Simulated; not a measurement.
# Fe2O2, PBE +U: a self-consistent calculation at fixed positions

Program: an electronic-structure code (development build), plane waves with its own PAW datasets. The cell is a known structure type with other elements put in, at an estimated volume. It was generated, and needn't be a real material.

## Input

Lengths are in Å, energies in eV and positions fractional. Keys for the starting density, mixing and convergence are left out.

```yaml
crystal:
  lattice:
    - [2.18941593, 2.18941593, 0.0]
    - [-2.18941593, 2.18941593, 0.0]
    - [0.0, 0.0, 4.37883186]
  atoms:
    - { symbol: Fe, position: [0.0, 0.0, 0.0], spin: 4.0 }
    - { symbol: Fe, position: [0.5, 0.5, 0.5], spin: 4.0 }
    - { symbol: O, position: [0.0, 0.0, 0.5] }
    - { symbol: O, position: [0.5, 0.5, 0.0] }
kpoints:
  mp_grid: { grid: [6, 6, 4], shift: [0.0, 0.0, 0.5] }
magnetization:
  spin_polarized: true
scf:
  occupations: { method: fermi_dirac, width: 0.0406 }
hamiltonian:
  pseudopotentials: { kind: paw }
  xc: pbe
  hubbard:
    projectors: all-electron-ortho-atomic
    sites: [{ species: Fe, l: d, u_eff: 2.93 }]
basis:
  ecutwfc: 420
```

## Result

- Free energy: -10092.3885 eV per cell, -2523.0971 eV per atom (its zero depends on the PAW datasets)
- Energy extrapolated to zero smearing: -10092.3885 eV per cell
- Valence electrons: 44
- k-points at the start of the run: 72 (the crystal's symmetry wasn't imposed)
- Spin: collinear
- Total spin moment of the cell: about 8.0 μB

Electrons near each atom are the smooth valence density's integral over a sphere (radii in Å: Fe 1.40, O 0.95). The spheres may overlap, only waves up to 11 Å⁻¹ are summed, and the values aren't ionic charges. The spin moments are the program's own, from other spheres that don't overlap.

| Atom | Electrons | Spin moment, μB |
|---|---|---|
| Fe 1 | 15.29 | 3.49 |
| Fe 2 | 15.29 | 3.49 |
| O 3 | 5.71 | 0.22 |
| O 4 | 5.71 | 0.22 |

Long-wave Fourier components of the smooth valence density, as its integral over the cell times exp(-iG·r), in electrons:

| h k l | d, Å | Re | Im |
|---|---|---|---|
| 0 1 1 | 2.528 | 12.4 | 0.00 |
| 0 1 -1 | 2.528 | 12.6 | 0.00 |
| 1 0 1 | 2.528 | 12.5 | 0.00 |
| 1 0 -1 | 2.528 | 12.5 | 0.00 |
| 0 0 2 | 2.189 | 25.1 | 0.00 |
| 1 1 0 | 2.189 | 25.1 | 0.00 |
| 1 -1 0 | 2.189 | 25.1 | 0.00 |
| 1 1 -1 | 1.958 | 0.24 | 0.00 |
| 1 -1 1 | 1.958 | -0.24 | 0.00 |
| 1 0 2 | 1.788 | -0.15 | 0.00 |
| 1 0 -2 | 1.788 | 0.15 | 0.00 |
| 0 2 0 | 1.548 | 16.4 | 0.00 |
| 1 1 2 | 1.548 | 16.2 | 0.00 |
| 1 1 -2 | 1.548 | 16.6 | 0.00 |

This state isn't known to be the ground state.
